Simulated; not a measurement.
# Si2Ni2O6, a composed functional: a self-consistent calculation at fixed positions

Program: an electronic-structure code (development build), plane waves with its own PAW datasets. The cell is a known structure type with other elements put in, at an estimated volume. It was generated, and needn't be a real material.

## Input

Lengths are in Å, energies in eV and positions fractional. Keys for the starting density, mixing and convergence are left out.

```yaml
crystal:
  lattice:
    - [2.282167, 3.952826, 0.0]
    - [-2.282167, 3.952826, 0.0]
    - [0.0, -2.635217, 4.362876]
  atoms:
    - { symbol: Si, position: [0.15768, 0.15768, 0.47304] }
    - { symbol: Si, position: [0.84232, 0.84232, 0.52696] }
    - { symbol: Ni, position: [0.3597, 0.3597, 0.0791] }
    - { symbol: Ni, position: [0.6403, 0.6403, 0.9209] }
    - { symbol: O, position: [0.56217, 0.95547, 0.72231] }
    - { symbol: O, position: [0.20467, 0.56217, 0.72231] }
    - { symbol: O, position: [0.95547, 0.20467, 0.72231] }
    - { symbol: O, position: [0.43783, 0.04453, 0.27769] }
    - { symbol: O, position: [0.79533, 0.43783, 0.27769] }
    - { symbol: O, position: [0.04453, 0.79533, 0.27769] }
kpoints:
  mp_grid: { grid: [3, 3, 3], shift: [0, 0, 0] }
magnetization:
  spin_polarized: false
scf:
  occupations: { method: fermi_dirac }
hamiltonian:
  pseudopotentials: { kind: paw }
  xc:
    exchange: hjs_pbesol
    correlation: pbesol
    exx: { coeff: 0.192, omega: 0.249 }
basis:
  ecutwfc: 420
```

## Result

The hybrid ran on the mesh above. Its free energy and density were then corrected to a 5×5×4 mesh, by adding the change that a PBEsol run showed between the two meshes.

- Free energy: -16247.3551 eV per cell, -1624.7355 eV per atom (its zero depends on the PAW datasets)
- Valence electrons: 80
- k-points at the start of the run: 6
- Spin: not polarised

Electrons near each atom are the smooth valence density's integral over a sphere (radii in Å: Si 1.40, Ni 1.38, O 0.95). The spheres may overlap, only waves up to 11 Å⁻¹ are summed, and the values aren't ionic charges.

| Atom | Electrons |
|---|---|
| Si 1 | 7.45 |
| Si 2 | 7.45 |
| Ni 3 | 18.25 |
| Ni 4 | 18.25 |
| O 5 | 5.98 |
| O 6 | 5.98 |
| O 7 | 5.98 |
| O 8 | 5.98 |
| O 9 | 5.98 |
| O 10 | 5.98 |

Long-wave Fourier components of the smooth valence density, as its integral over the cell times exp(-iG·r), in electrons:

| h k l | d, Å | Re | Im |
|---|---|---|---|
| 0 0 1 | 4.363 | 17.7 | 0.00 |
| 0 1 0 | 3.784 | -13.9 | 0.00 |
| 1 1 -1 | 3.784 | -13.9 | 0.00 |
| 1 0 0 | 3.784 | -13.9 | 0.00 |
| 0 1 -1 | 3.384 | -9.81 | 0.00 |
| 1 1 0 | 3.384 | -9.81 | 0.00 |
| 1 0 -1 | 3.384 | -9.81 | 0.00 |
| 0 1 1 | 2.521 | -21.7 | 0.00 |
| 1 1 -2 | 2.521 | -21.7 | 0.00 |
| 1 0 1 | 2.521 | -21.7 | 0.00 |
| 1 2 -1 | 2.282 | 13.7 | 0.00 |
| 1 -1 0 | 2.282 | 13.7 | 0.00 |
| 2 1 -1 | 2.282 | 13.7 | 0.00 |
| 1 1 1 | 2.183 | 5.52 | 0.00 |

This state isn't known to be the ground state.
